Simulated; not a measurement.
# Rb3Au3Sb2, r2SCAN: a self-consistent calculation at fixed positions

Program: an electronic-structure code (development build), plane waves with its own PAW datasets. The cell is a slab in vacuum. It was generated, and needn't be a real material.

## Input

Lengths are in Å, energies in eV and positions fractional. Keys for the starting density, mixing and convergence are left out.

```yaml
crystal:
  lattice:
    - [6.482836, 0.0, 0.0]
    - [0.023123, -8.183257, 0.0]
    - [0.0, 0.0, 17.20018]
  atoms:
    - { symbol: Rb, position: [0.461178, 0.463614, 0.024575] }
    - { symbol: Rb, position: [0.973135, 0.168089, 0.070292] }
    - { symbol: Rb, position: [0.472419, 0.474705, 0.269674] }
    - { symbol: Au, position: [0.2187, 0.82015, 0.166836] }
    - { symbol: Au, position: [0.451774, 0.971115, 0.027247] }
    - { symbol: Au, position: [0.718722, 0.81034, 0.167368] }
    - { symbol: Sb, position: [0.960444, 0.562361, 0.165573] }
    - { symbol: Sb, position: [0.455758, 0.067066, 0.17084] }
kpoints:
  mp_grid: { grid: [3, 3, 1], shift: [0.0, 0.0, 0.0] }
magnetization:
  spin_polarized: false
scf:
  occupations: { method: fermi_dirac }
  lower_state_search: "off"
hamiltonian:
  pseudopotentials: { kind: paw }
  xc: r2scan
basis:
  ecutwfc: 500
```

## Result

- Free energy: -62323.9576 eV per cell, -7790.4947 eV per atom (its zero depends on the PAW datasets)
- Energy extrapolated to zero smearing: -62323.9163 eV per cell
- Valence electrons: 114
- k-points at the start of the run: 5
- Spin: not polarised

Electrons near each atom are the smooth valence density's integral over a sphere (radii in Å: Rb 1.40, Au 1.40, Sb 1.40). The spheres may overlap, only waves up to 11 Å⁻¹ are summed, and the values aren't ionic charges.

| Atom | Electrons |
|---|---|
| Rb 1 | 7.43 |
| Rb 2 | 7.46 |
| Rb 3 | 7.45 |
| Au 4 | 17.88 |
| Au 5 | 17.80 |
| Au 6 | 17.87 |
| Sb 7 | 13.18 |
| Sb 8 | 13.22 |

Long-wave Fourier components of the smooth valence density, as its integral over the cell times exp(-iG·r), in electrons:

| h k l | d, Å | Re | Im |
|---|---|---|---|
| 0 0 1 | 17.200 | 67.0 | -75.2 |
| 0 0 2 | 8.600 | -10.9 | -67.8 |
| 0 1 0 | 8.183 | 20.2 | 25.8 |
| 0 1 1 | 7.390 | 44.2 | 3.59 |
| 0 1 -1 | 7.390 | -3.28 | 19.5 |
| 1 0 0 | 6.483 | -22.8 | -7.15 |
| 1 0 1 | 6.066 | -17.1 | 2.03 |
| 1 0 -1 | 6.066 | -12.9 | -13.1 |
| 0 1 2 | 5.928 | 33.1 | -34.9 |
| 0 1 -2 | 5.928 | -11.6 | 1.96 |
| 0 0 3 | 5.733 | -33.9 | -10.5 |
| 1 0 2 | 5.177 | -10.8 | -4.00 |
| 1 0 -2 | 5.177 | -8.39 | -3.97 |
| 1 1 0 | 5.088 | -22.7 | -4.80 |

This state isn't known to be the ground state.
